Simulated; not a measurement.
# GaNb4S8, PBE: a self-consistent calculation at fixed positions

Program: an electronic-structure code (development build), plane waves with its own PAW datasets. The cell is disordered. It was generated, and needn't be a real material.

## Input

Lengths are in Å, energies in eV and positions fractional. Keys for the starting density, mixing and convergence are left out.

```yaml
crystal:
  lattice:
    - [6.936287, -0.549322, -0.040325]
    - [-0.190912, 6.334691, -0.194907]
    - [0.308738, 0.035259, 5.741538]
  atoms:
    - { symbol: Ga, position: [0.543932, 0.68395, 0.717731] }
    - { symbol: Nb, position: [0.880065, 0.452606, 0.755053] }
    - { symbol: Nb, position: [0.841147, 0.896507, 0.984776] }
    - { symbol: Nb, position: [0.701929, 0.056523, 0.471829] }
    - { symbol: Nb, position: [0.534224, 0.462658, 0.273225] }
    - { symbol: S, position: [0.184658, 0.300426, 0.490601] }
    - { symbol: S, position: [0.263441, 0.452061, 0.866477] }
    - { symbol: S, position: [0.236164, 0.788243, 0.061841] }
    - { symbol: S, position: [0.266695, 0.744018, 0.471277] }
    - { symbol: S, position: [0.197071, 0.072825, 0.809826] }
    - { symbol: S, position: [0.035508, 0.27077, 0.130063] }
    - { symbol: S, position: [0.931043, 0.593184, 0.297139] }
    - { symbol: S, position: [0.521283, 0.227187, 0.860923] }
kpoints:
  mp_grid: { grid: [3, 3, 3], shift: [0.5, 0.5, 0.5] }
magnetization:
  spin_polarized: false
scf:
  occupations: { method: fermi_dirac }
  lower_state_search: "off"
hamiltonian:
  pseudopotentials: { kind: paw }
  xc: pbe
basis:
  ecutwfc: 420
```

## Result

- Free energy: -29199.9678 eV per cell, -2246.1514 eV per atom (its zero depends on the PAW datasets)
- Energy extrapolated to zero smearing: -29199.7608 eV per cell
- Valence electrons: 113
- k-points at the start of the run: 14
- Spin: not polarised

Electrons near each atom are the smooth valence density's integral over a sphere (radii in Å: Ga 1.40, Nb 1.40, S 1.32). The spheres may overlap, only waves up to 11 Å⁻¹ are summed, and the values aren't ionic charges.

| Atom | Electrons |
|---|---|
| Ga 1 | 12.09 |
| Nb 2 | 11.03 |
| Nb 3 | 11.02 |
| Nb 4 | 10.94 |
| Nb 5 | 10.94 |
| S 6 | 5.37 |
| S 7 | 5.54 |
| S 8 | 5.25 |
| S 9 | 5.19 |
| S 10 | 5.39 |
| S 11 | 5.40 |
| S 12 | 5.25 |
| S 13 | 5.31 |

Long-wave Fourier components of the smooth valence density, as the integral over the cell of the density times exp(-iG·r), in electrons:

| h k l | d, Å | Re | Im |
|---|---|---|---|
| 1 0 0 | 6.910 | -3.84 | 10.6 |
| 0 1 0 | 6.302 | -11.7 | 2.20 |
| 0 0 1 | 5.742 | 1.31 | 11.2 |
| 1 -1 0 | 4.928 | 6.78 | 10.5 |
| 1 0 1 | 4.517 | 8.01 | -4.54 |
| 1 1 0 | 4.425 | 3.17 | -0.47 |
| 1 0 -1 | 4.322 | 11.6 | -0.44 |
| 0 1 -1 | 4.290 | 6.13 | 3.89 |
| 0 1 1 | 4.200 | -0.68 | 2.24 |
| 1 -1 1 | 3.832 | 5.21 | -7.48 |
| 1 -1 -1 | 3.653 | 14.3 | -5.06 |
| 1 1 1 | 3.529 | 13.1 | -6.36 |
| 1 1 -1 | 3.482 | -13.3 | 11.6 |
| 2 0 0 | 3.455 | 0.10 | -1.41 |

This state isn't known to be the ground state.
